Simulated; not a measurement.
# Na6Os2P4, r2SCAN: a self-consistent calculation at fixed positions

Program: an electronic-structure code (development build), plane waves with its own PAW datasets. The cell is a known structure type with other elements put in, then strained and with its atoms displaced. It was generated, and needn't be a real material.

## Input

Lengths are in Å, energies in eV and positions fractional. Keys for the starting density, mixing and convergence are left out.

```yaml
crystal:
  lattice:
    - [0.016062, 0.014621, 5.988888]
    - [6.649704, 0.002067, 0.017901]
    - [3.318834, 6.475133, -2.969621]
  atoms:
    - { symbol: Na, position: [0.272412, 0.504834, 0.011242] }
    - { symbol: Na, position: [0.765663, 0.483816, 0.011463] }
    - { symbol: Os, position: [0.255242, 0.013439, 0.992603] }
    - { symbol: Os, position: [0.743295, 0.001829, 0.008242] }
    - { symbol: P, position: [0.113653, 0.098114, 0.213207] }
    - { symbol: P, position: [0.911964, 0.879557, 0.817105] }
    - { symbol: P, position: [0.389695, 0.312289, 0.78287] }
    - { symbol: P, position: [0.592687, 0.709399, 0.211619] }
    - { symbol: Na, position: [0.3011, 0.983158, 0.614791] }
    - { symbol: Na, position: [0.672307, 0.990554, 0.384911] }
    - { symbol: Na, position: [0.203923, 0.610108, 0.376369] }
    - { symbol: Na, position: [0.818375, 0.381599, 0.605314] }
kpoints:
  mp_grid: { grid: [4, 3, 3], shift: [0.5, 0.0, 0.0] }
magnetization:
  spin_polarized: false
scf:
  occupations: { method: gaussian, width: 0.0858 }
  lower_state_search: "off"
hamiltonian:
  pseudopotentials: { kind: paw }
  xc: r2scan
basis:
  ecutwfc: 500
```

## Result

- Free energy: -34767.3003 eV per cell, -2897.2750 eV per atom (its zero depends on the PAW datasets)
- Energy extrapolated to zero smearing: -34767.2836 eV per cell
- Valence electrons: 106
- k-points at the start of the run: 18
- Spin: not polarised

Electrons near each atom are the smooth valence density's integral over a sphere (radii in Å: Na 1.40, Os 1.40, P 1.39). The spheres may overlap, only waves up to 11 Å⁻¹ are summed, and the values aren't ionic charges.

| Atom | Electrons |
|---|---|
| Na 1 | 8.40 |
| Na 2 | 8.38 |
| Os 3 | 14.96 |
| Os 4 | 14.85 |
| P 5 | 4.60 |
| P 6 | 4.60 |
| P 7 | 4.67 |
| P 8 | 4.76 |
| Na 9 | 8.30 |
| Na 10 | 8.33 |
| Na 11 | 8.31 |
| Na 12 | 8.29 |

Long-wave Fourier components of the smooth valence density, as its integral over the cell times exp(-iG·r), in electrons:

| h k l | d, Å | Re | Im |
|---|---|---|---|
| 0 0 1 | 6.481 | 24.4 | -2.19 |
| 0 1 1 | 5.918 | 19.0 | -0.79 |
| 0 1 0 | 5.915 | 18.8 | -0.26 |
| 1 0 0 | 5.447 | -1.96 | -1.70 |
| 1 0 -1 | 5.426 | -1.59 | -1.23 |
| 1 1 0 | 4.462 | -1.19 | -1.21 |
| 1 -1 -1 | 4.438 | -1.77 | -1.15 |
| 1 1 1 | 3.682 | 8.68 | 2.49 |
| 1 1 -1 | 3.668 | -8.99 | 0.88 |
| 1 -1 0 | 3.667 | -9.72 | 1.07 |
| 1 -1 -2 | 3.656 | 4.86 | -1.83 |
| 0 1 2 | 3.624 | -3.16 | -0.41 |
| 0 1 -1 | 3.622 | -2.50 | -2.27 |
| 1 0 1 | 3.512 | 0.73 | 1.73 |

This state isn't known to be the ground state.
